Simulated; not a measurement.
# Ni2As2, a composed functional: a self-consistent calculation at fixed positions

Program: an electronic-structure code (development build), plane waves with its own PAW datasets. The cell is a known structure type with other elements put in, at an estimated volume. It was generated, and needn't be a real material.

## Input

Lengths are in Å, energies in eV and positions fractional. Keys for the starting density, mixing and convergence are left out.

```yaml
crystal:
  lattice:
    - [1.885548, 3.26586, 0.0]
    - [-1.885548, 3.26586, 0.0]
    - [0.0, 0.0, 5.253905]
  atoms:
    - { symbol: Ni, position: [0.0, 0.0, 0.0], spin: 2.0 }
    - { symbol: Ni, position: [0.0, 0.0, 0.5], spin: 2.0 }
    - { symbol: As, position: [0.3333, 0.3334, 0.25] }
    - { symbol: As, position: [0.6666, 0.6667, 0.75] }
kpoints:
  mp_grid: { grid: [6, 6, 4], shift: [0, 0, 0] }
magnetization:
  spin_polarized: true
scf:
  occupations: { method: fermi_dirac, width: 0.0194 }
hamiltonian:
  pseudopotentials: { kind: paw }
  xc:
    exchange: pbe
    correlation: pbe
    exx: { coeff: 0.357, omega: 0.174 }
basis:
  ecutwfc: 420
```

## Result

- Free energy: -21390.8866 eV per cell, -5347.7217 eV per atom (its zero depends on the PAW datasets)
- Energy extrapolated to zero smearing: -21390.8862 eV per cell
- Valence electrons: 66
- k-points at the start of the run: 39
- Spin: collinear
- Total spin moment of the cell: about 2.2 μB

Electrons near each atom are the smooth valence density's integral over a sphere (radii in Å: Ni 1.38, As 1.40). The spheres may overlap, only waves up to 11 Å⁻¹ are summed, and the values aren't ionic charges. The spin moments are the program's own, from other spheres that don't overlap.

| Atom | Electrons | Spin moment, μB |
|---|---|---|
| Ni 1 | 17.55 | 1.38 |
| Ni 2 | 17.55 | 1.38 |
| As 3 | 14.11 | -0.16 |
| As 4 | 14.11 | -0.16 |

Long-wave Fourier components of the smooth valence density, as its integral over the cell times exp(-iG·r), in electrons:

| h k l | d, Å | Re | Im |
|---|---|---|---|
| 0 1 0 | 3.266 | 17.5 | 0.00 |
| 1 0 0 | 3.266 | 17.5 | 0.00 |
| 1 1 0 | 3.266 | 17.5 | 0.00 |
| 0 1 1 | 2.774 | -16.4 | 0.01 |
| 0 1 -1 | 2.774 | 16.4 | -0.01 |
| 1 0 1 | 2.774 | -16.4 | -0.01 |
| 1 0 -1 | 2.774 | 16.4 | 0.01 |
| 1 1 1 | 2.774 | 16.4 | 0.00 |
| 1 1 -1 | 2.774 | -16.4 | 0.00 |
| 0 0 2 | 2.627 | 6.96 | 0.00 |
| 0 1 2 | 2.047 | 28.6 | 0.00 |
| 0 1 -2 | 2.047 | 28.6 | 0.00 |
| 1 0 2 | 2.047 | 28.6 | 0.00 |
| 1 0 -2 | 2.047 | 28.6 | 0.00 |

This state isn't known to be the ground state.
